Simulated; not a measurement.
# Au4La4, PBE: a self-consistent calculation at fixed positions

Program: an electronic-structure code (development build), plane waves with its own PAW datasets. The cell is a known structure type with other elements put in, at an estimated volume. It was generated, and needn't be a real material.

## Input

Lengths are in Å, energies in eV and positions fractional. Keys for the starting density, mixing and convergence are left out.

```yaml
crystal:
  lattice:
    - [5.751541, 0.0, 0.0]
    - [0.0, 5.751541, 0.0]
    - [0.0, 0.0, 5.751541]
  atoms:
    - { symbol: Au, position: [0.15, 0.15, 0.15] }
    - { symbol: Au, position: [0.35, 0.85, 0.65] }
    - { symbol: Au, position: [0.65, 0.35, 0.85] }
    - { symbol: Au, position: [0.85, 0.65, 0.35] }
    - { symbol: La, position: [0.844, 0.844, 0.844] }
    - { symbol: La, position: [0.656, 0.156, 0.344] }
    - { symbol: La, position: [0.344, 0.656, 0.156] }
    - { symbol: La, position: [0.156, 0.344, 0.656] }
kpoints:
  mp_grid: { grid: [3, 3, 3], shift: [0.0, 0.0, 0.0] }
magnetization:
  spin_polarized: false
scf:
  occupations: { method: fermi_dirac }
  lower_state_search: "off"
hamiltonian:
  pseudopotentials: { kind: paw }
  xc: pbe
basis:
  ecutwfc: 420
```

## Result

- Free energy: -77601.7492 eV per cell, -9700.2186 eV per atom (its zero depends on the PAW datasets)
- Energy extrapolated to zero smearing: -77601.6220 eV per cell
- Valence electrons: 120
- k-points at the start of the run: 4
- Spin: not polarised

Electrons near each atom are the smooth valence density's integral over a sphere (radii in Å: Au 1.40, La 1.40). The spheres may overlap, only waves up to 11 Å⁻¹ are summed, and the values aren't ionic charges.

| Atom | Electrons |
|---|---|
| Au 1 | 17.96 |
| Au 2 | 17.96 |
| Au 3 | 17.96 |
| Au 4 | 17.96 |
| La 5 | 8.37 |
| La 6 | 8.37 |
| La 7 | 8.37 |
| La 8 | 8.37 |

Long-wave Fourier components of the smooth valence density, as its integral over the cell times exp(-iG·r), in electrons:

| h k l | d, Å | Re | Im |
|---|---|---|---|
| 0 1 1 | 4.067 | 0.00 | -16.4 |
| 0 1 -1 | 4.067 | 0.00 | -16.4 |
| 1 0 1 | 4.067 | 0.00 | -16.4 |
| 1 0 -1 | 4.067 | 0.00 | 16.4 |
| 1 1 0 | 4.067 | 0.00 | -16.4 |
| 1 -1 0 | 4.067 | 0.00 | -16.4 |
| 1 1 1 | 3.321 | 13.6 | 16.2 |
| 1 1 -1 | 3.321 | 13.6 | -16.2 |
| 1 -1 1 | 3.321 | 13.6 | -16.2 |
| 1 -1 -1 | 3.321 | 13.6 | 16.2 |
| 0 0 2 | 2.876 | -19.6 | 0.00 |
| 0 2 0 | 2.876 | -19.6 | 0.00 |
| 2 0 0 | 2.876 | -19.6 | 0.00 |
| 0 1 2 | 2.572 | 0.00 | -16.2 |

This state isn't known to be the ground state.
